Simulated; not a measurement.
# Tl3Y3Mg3, PBE: a self-consistent calculation at fixed positions

Program: an electronic-structure code (development build), plane waves with its own PAW datasets. The cell is strained, with displaced atoms. It was generated, and needn't be a real material.

## Input

Lengths are in Å, energies in eV and positions fractional. Keys for the starting density, mixing and convergence are left out.

```yaml
crystal:
  lattice:
    - [3.858451, 6.71443, 0.000348]
    - [-3.803532, 6.682723, 0.050725]
    - [-0.030867, 0.018067, 4.647664]
  atoms:
    - { symbol: Tl, position: [0.333668, 0.320118, 0.508949] }
    - { symbol: Tl, position: [0.687339, 0.636323, 0.525749] }
    - { symbol: "Y", position: [0.569868, 0.444892, 0.969514] }
    - { symbol: "Y", position: [0.389438, 0.021136, 0.003955] }
    - { symbol: "Y", position: [0.014554, 0.56685, 0.995318] }
    - { symbol: Tl, position: [0.022824, 0.986096, 0.004975] }
    - { symbol: Mg, position: [0.224875, 0.783979, 0.468164] }
    - { symbol: Mg, position: [0.757592, 0.013639, 0.545075] }
    - { symbol: Mg, position: [0.983404, 0.247317, 0.55961] }
kpoints:
  mp_grid: { grid: [3, 3, 4], shift: [0.0, 0.5, 0.0] }
magnetization:
  spin_polarized: false
scf:
  occupations: { method: fermi_dirac }
  lower_state_search: "off"
hamiltonian:
  pseudopotentials: { kind: paw }
  xc: pbe
basis:
  ecutwfc: 420
```

## Result

- Free energy: -51652.0304 eV per cell, -5739.1145 eV per atom (its zero depends on the PAW datasets)
- Energy extrapolated to zero smearing: -51651.9767 eV per cell
- Valence electrons: 102
- k-points at the start of the run: 19
- Spin: not polarised

Electrons near each atom are the smooth valence density's integral over a sphere (radii in Å: Tl 1.40, Y 1.40, Mg 1.40). The spheres may overlap, only waves up to 11 Å⁻¹ are summed, and the values aren't ionic charges.

| Atom | Electrons |
|---|---|
| Tl 1 | 11.47 |
| Tl 2 | 11.48 |
| Y 3 | 8.78 |
| Y 4 | 8.79 |
| Y 5 | 8.77 |
| Tl 6 | 11.54 |
| Mg 7 | 8.97 |
| Mg 8 | 8.88 |
| Mg 9 | 9.03 |

Long-wave Fourier components of the smooth valence density, as the integral over the cell of the density times exp(-iG·r), in electrons:

| h k l | d, Å | Re | Im |
|---|---|---|---|
| 1 1 0 | 6.698 | 4.55 | -3.23 |
| 1 0 0 | 6.675 | 5.87 | -2.72 |
| 0 1 0 | 6.627 | 2.26 | -2.27 |
| 0 0 1 | 4.647 | -10.9 | 7.10 |
| 2 1 0 | 3.872 | 11.7 | -2.18 |
| 1 2 0 | 3.844 | 13.3 | 8.25 |
| 0 1 1 | 3.833 | 7.48 | 1.11 |
| 1 1 1 | 3.832 | 4.34 | -1.51 |
| 1 -1 0 | 3.831 | 11.1 | -4.41 |
| 1 0 -1 | 3.828 | 8.61 | -5.27 |
| 1 1 -1 | 3.804 | 1.53 | 0.23 |
| 1 0 1 | 3.800 | -2.56 | -3.56 |
| 0 1 -1 | 3.778 | -1.28 | 3.15 |
| 2 2 0 | 3.349 | 4.47 | -3.41 |

This state isn't known to be the ground state.
